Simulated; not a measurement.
# FeC2S4, BLYP: a self-consistent calculation at fixed positions

Program: an electronic-structure code (development build), plane waves with its own PAW datasets. The cell is a known structure type with other elements put in, then strained and with its atoms displaced. It was generated, and needn't be a real material.

## Input

Lengths are in Å, energies in eV and positions fractional. Keys for the starting density, mixing and convergence are left out.

```yaml
crystal:
  lattice:
    - [3.6167, -0.015904, 0.008356]
    - [-1.822123, 3.031786, 0.000919]
    - [0.027569, 0.019417, 11.364807]
  atoms:
    - { symbol: Fe, position: [0.016187, 0.05326, 0.498041] }
    - { symbol: C, position: [0.292319, 0.662749, 0.21496] }
    - { symbol: C, position: [0.672304, 0.321995, 0.805943] }
    - { symbol: S, position: [0.305738, 0.690183, 0.860017] }
    - { symbol: S, position: [0.629303, 0.314973, 0.115244] }
    - { symbol: S, position: [0.395127, 0.720206, 0.401976] }
    - { symbol: S, position: [0.704373, 0.395176, 0.612536] }
kpoints:
  mp_grid: { grid: [6, 6, 2], shift: [0.0, 0.0, 0.5] }
magnetization:
  spin_polarized: false
scf:
  occupations: { method: fermi_dirac }
  lower_state_search: "off"
hamiltonian:
  pseudopotentials: { kind: paw }
  xc: blyp
basis:
  ecutwfc: 420
```

## Result

- Free energy: -8610.5564 eV per cell, -1230.0795 eV per atom (its zero depends on the PAW datasets)
- Energy extrapolated to zero smearing: -8610.4720 eV per cell
- Valence electrons: 48
- k-points at the start of the run: 36
- Spin: not polarised

Electrons near each atom are the smooth valence density's integral over a sphere (radii in Å: Fe 1.40, C 1.06, S 1.32). The spheres may overlap, only waves up to 11 Å⁻¹ are summed, and the values aren't ionic charges.

| Atom | Electrons |
|---|---|
| Fe 1 | 15.88 |
| C 2 | 3.16 |
| C 3 | 3.37 |
| S 4 | 5.18 |
| S 5 | 4.94 |
| S 6 | 5.40 |
| S 7 | 5.27 |

Long-wave Fourier components of the smooth valence density, as its integral over the cell times exp(-iG·r), in electrons:

| h k l | d, Å | Re | Im |
|---|---|---|---|
| 0 0 1 | 11.365 | -14.5 | 0.68 |
| 0 0 2 | 5.682 | 10.8 | 0.79 |
| 0 0 3 | 3.788 | -18.9 | -1.25 |
| 1 -1 0 | 3.116 | 3.18 | 1.70 |
| 1 0 0 | 3.092 | 4.23 | -1.02 |
| 0 1 0 | 3.024 | 4.16 | -2.90 |
| 1 -1 1 | 3.007 | -8.92 | -4.28 |
| 1 -1 -1 | 3.003 | -15.5 | -3.04 |
| 1 0 1 | 2.988 | -14.8 | 1.17 |
| 1 0 -1 | 2.979 | -8.21 | 0.04 |
| 0 1 1 | 2.925 | -8.08 | 1.40 |
| 0 1 -1 | 2.920 | -13.3 | 3.41 |
| 0 0 4 | 2.841 | 4.35 | -0.50 |
| 1 -1 2 | 2.735 | 6.73 | 1.49 |

This state isn't known to be the ground state.
